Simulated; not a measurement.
# Cs6Sb3Ag3Cl18, a composed functional: a self-consistent calculation at fixed positions

Program: an electronic-structure code (development build), plane waves with its own PAW datasets. The cell is a slab in vacuum. It was generated, and needn't be a real material.

## Input

Lengths are in Å, energies in eV and positions fractional. Keys for the starting density, mixing and convergence are left out.

```yaml
crystal:
  lattice:
    - [10.48614, 0.0, 0.0]
    - [0.033191, 7.604009, 0.0]
    - [0.0, 0.0, 26.47819711]
  atoms:
    - { symbol: Cs, position: [0.635378, 0.89703, 0.39715908] }
    - { symbol: Cs, position: [0.125953, 0.382285, 0.54155517] }
    - { symbol: Cs, position: [0.665914, 0.875644, 0.67765025] }
    - { symbol: Cs, position: [0.140694, 0.876964, 0.40387205] }
    - { symbol: Cs, position: [0.642486, 0.383857, 0.53757724] }
    - { symbol: Cs, position: [0.161277, 0.893304, 0.67612933] }
    - { symbol: Sb, position: [0.391389, 0.374546, 0.3979313] }
    - { symbol: Sb, position: [0.897675, 0.867029, 0.53683639] }
    - { symbol: Sb, position: [0.404934, 0.39977, 0.67626704] }
    - { symbol: Ag, position: [0.885976, 0.385131, 0.39383397] }
    - { symbol: Ag, position: [0.392423, 0.8731, 0.53594824] }
    - { symbol: Ag, position: [0.910923, 0.403423, 0.67898117] }
    - { symbol: Cl, position: [0.372126, 0.611276, 0.3225999] }
    - { symbol: Cl, position: [0.884301, 0.169256, 0.46461481] }
    - { symbol: Cl, position: [0.417646, 0.616868, 0.60479328] }
    - { symbol: Cl, position: [0.881683, 0.11901, 0.32101884] }
    - { symbol: Cl, position: [0.3901, 0.618797, 0.46834957] }
    - { symbol: Cl, position: [0.894073, 0.141528, 0.60039873] }
    - { symbol: Cl, position: [0.887392, 0.637923, 0.32744855] }
    - { symbol: Cl, position: [0.37973, 0.13795, 0.46433677] }
    - { symbol: Cl, position: [0.914233, 0.663318, 0.60206347] }
    - { symbol: Cl, position: [0.392847, 0.124236, 0.32731694] }
    - { symbol: Cl, position: [0.905439, 0.637222, 0.46214734] }
    - { symbol: Cl, position: [0.397829, 0.173372, 0.61233775] }
    - { symbol: Cl, position: [0.642142, 0.381444, 0.38671134] }
    - { symbol: Cl, position: [0.140621, 0.891023, 0.53361412] }
    - { symbol: Cl, position: [0.651342, 0.410531, 0.67801806] }
    - { symbol: Cl, position: [0.146758, 0.366626, 0.39477528] }
    - { symbol: Cl, position: [0.644437, 0.898597, 0.53851158] }
    - { symbol: Cl, position: [0.159036, 0.391105, 0.67693816] }
kpoints:
  mp_grid: { grid: [2, 3, 1], shift: [0.0, 0.0, 0.0] }
magnetization:
  spin_polarized: false
scf:
  occupations: { method: fermi_dirac }
  lower_state_search: "off"
hamiltonian:
  pseudopotentials: { kind: paw }
  xc: { exchange: { rpbe: 0.59, slater: 0.41 }, correlation: pbe }
efield:
  axis: 3
  dipole_correction: true
  amplitude: -0.055
basis:
  ecutwfc: 420
```

## Result

- Free energy: -94370.7713 eV per cell, -3145.6924 eV per atom (its zero depends on the PAW datasets)
- Energy extrapolated to zero smearing: -94370.5747 eV per cell
- Valence electrons: 282
- k-points at the start of the run: 4
- Spin: not polarised

Electrons near each atom are the smooth valence density's integral over a sphere (radii in Å: Cs 1.40, Sb 1.40, Ag 1.40, Cl 1.28). The spheres may overlap, only waves up to 11 Å⁻¹ are summed, and the values aren't ionic charges.

| Atom | Electrons |
|---|---|
| Cs 1 | 6.67 |
| Cs 2 | 6.68 |
| Cs 3 | 6.67 |
| Cs 4 | 6.68 |
| Cs 5 | 6.68 |
| Cs 6 | 6.67 |
| Sb 7 | 12.83 |
| Sb 8 | 12.97 |
| Sb 9 | 13.04 |
| Ag 10 | 17.88 |
| Ag 11 | 17.90 |
| Ag 12 | 17.89 |
| Cl 13 | 6.08 |
| Cl 14 | 6.18 |
| Cl 15 | 6.20 |
| Cl 16 | 6.01 |
| Cl 17 | 6.20 |
| Cl 18 | 6.18 |
| Cl 19 | 6.04 |
| Cl 20 | 6.21 |
| Cl 21 | 6.28 |
| Cl 22 | 6.10 |
| Cl 23 | 6.18 |
| Cl 24 | 6.21 |
| Cl 25 | 6.15 |
| Cl 26 | 6.21 |
| Cl 27 | 6.19 |
| Cl 28 | 6.16 |
| Cl 29 | 6.19 |
| Cl 30 | 6.20 |

Long-wave Fourier components of the smooth valence density, as its integral over the cell times exp(-iG·r), in electrons:

| h k l | d, Å | Re | Im |
|---|---|---|---|
| 0 0 1 | 26.478 | -206 | 19.9 |
| 0 0 2 | 13.239 | 49.2 | -10.3 |
| 1 0 0 | 10.486 | 4.56 | 1.75 |
| 1 0 1 | 9.749 | -0.84 | 0.93 |
| 1 0 -1 | 9.749 | -3.17 | -0.34 |
| 0 0 3 | 8.826 | 51.3 | -16.5 |
| 1 0 2 | 8.220 | -5.60 | -2.83 |
| 1 0 -2 | 8.220 | -0.17 | -5.85 |
| 0 1 0 | 7.604 | -27.6 | -18.2 |
| 0 1 1 | 7.309 | 6.48 | -1.09 |
| 0 1 -1 | 7.309 | 11.5 | 10.2 |
| 1 0 3 | 6.753 | 8.59 | 1.26 |
| 1 0 -3 | 6.753 | 1.75 | 11.8 |
| 0 0 4 | 6.620 | -41.8 | 21.1 |

This state isn't known to be the ground state.
